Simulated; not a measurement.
# F2Sn2, r2SCAN: a self-consistent calculation at fixed positions

Program: an electronic-structure code (development build), plane waves with its own PAW datasets. The cell is a known structure type with other elements put in, at an estimated volume. It was generated, and needn't be a real material.

## Input

Lengths are in Å, energies in eV and positions fractional. Keys for the starting density, mixing and convergence are left out.

```yaml
crystal:
  lattice:
    - [4.088682, 0.0, 0.0]
    - [-2.044341, 3.540906, 0.0]
    - [0.0, 0.0, 4.963016]
  atoms:
    - { symbol: F, position: [0.0, 0.0, 0.0] }
    - { symbol: F, position: [0.0, 0.0, 0.5] }
    - { symbol: Sn, position: [0.33333, 0.66667, 0.25] }
    - { symbol: Sn, position: [0.66666, 0.33333, 0.75] }
kpoints:
  mp_grid: { grid: [5, 5, 4], shift: [0.0, 0.0, 0.0] }
magnetization:
  spin_polarized: false
scf:
  occupations: { method: gaussian, width: 0.0216 }
  lower_state_search: "off"
hamiltonian:
  pseudopotentials: { kind: paw }
  xc: r2scan
basis:
  ecutwfc: 500
```

## Result

- Free energy: -13695.3984 eV per cell, -3423.8496 eV per atom (its zero depends on the PAW datasets)
- Energy extrapolated to zero smearing: -13695.3977 eV per cell
- Valence electrons: 42
- k-points at the start of the run: 15
- Spin: not polarised

Electrons near each atom are the smooth valence density's integral over a sphere (radii in Å: F 0.96, Sn 1.40). The spheres may overlap, only waves up to 11 Å⁻¹ are summed, and the values aren't ionic charges.

| Atom | Electrons |
|---|---|
| F 1 | 6.70 |
| F 2 | 6.70 |
| Sn 3 | 11.92 |
| Sn 4 | 11.92 |

Long-wave Fourier components of the smooth valence density, as its integral over the cell times exp(-iG·r), in electrons:

| h k l | d, Å | Re | Im |
|---|---|---|---|
| 1 0 0 | 3.541 | 2.67 | 0.00 |
| 1 -1 0 | 3.541 | 2.67 | 0.00 |
| 0 1 0 | 3.541 | 2.67 | 0.00 |
| 1 0 1 | 2.882 | -13.5 | 0.00 |
| 1 0 -1 | 2.882 | 13.5 | 0.00 |
| 1 -1 1 | 2.882 | 13.5 | 0.00 |
| 1 -1 -1 | 2.882 | -13.5 | 0.00 |
| 0 1 1 | 2.882 | 13.5 | 0.00 |
| 0 1 -1 | 2.882 | -13.5 | 0.00 |
| 0 0 2 | 2.482 | -3.60 | 0.00 |
| 2 -1 0 | 2.044 | 19.2 | 0.00 |
| 1 1 0 | 2.044 | 19.2 | 0.00 |
| 1 -2 0 | 2.044 | 19.2 | 0.00 |
| 0 1 2 | 2.032 | 13.5 | 0.00 |

This state isn't known to be the ground state.
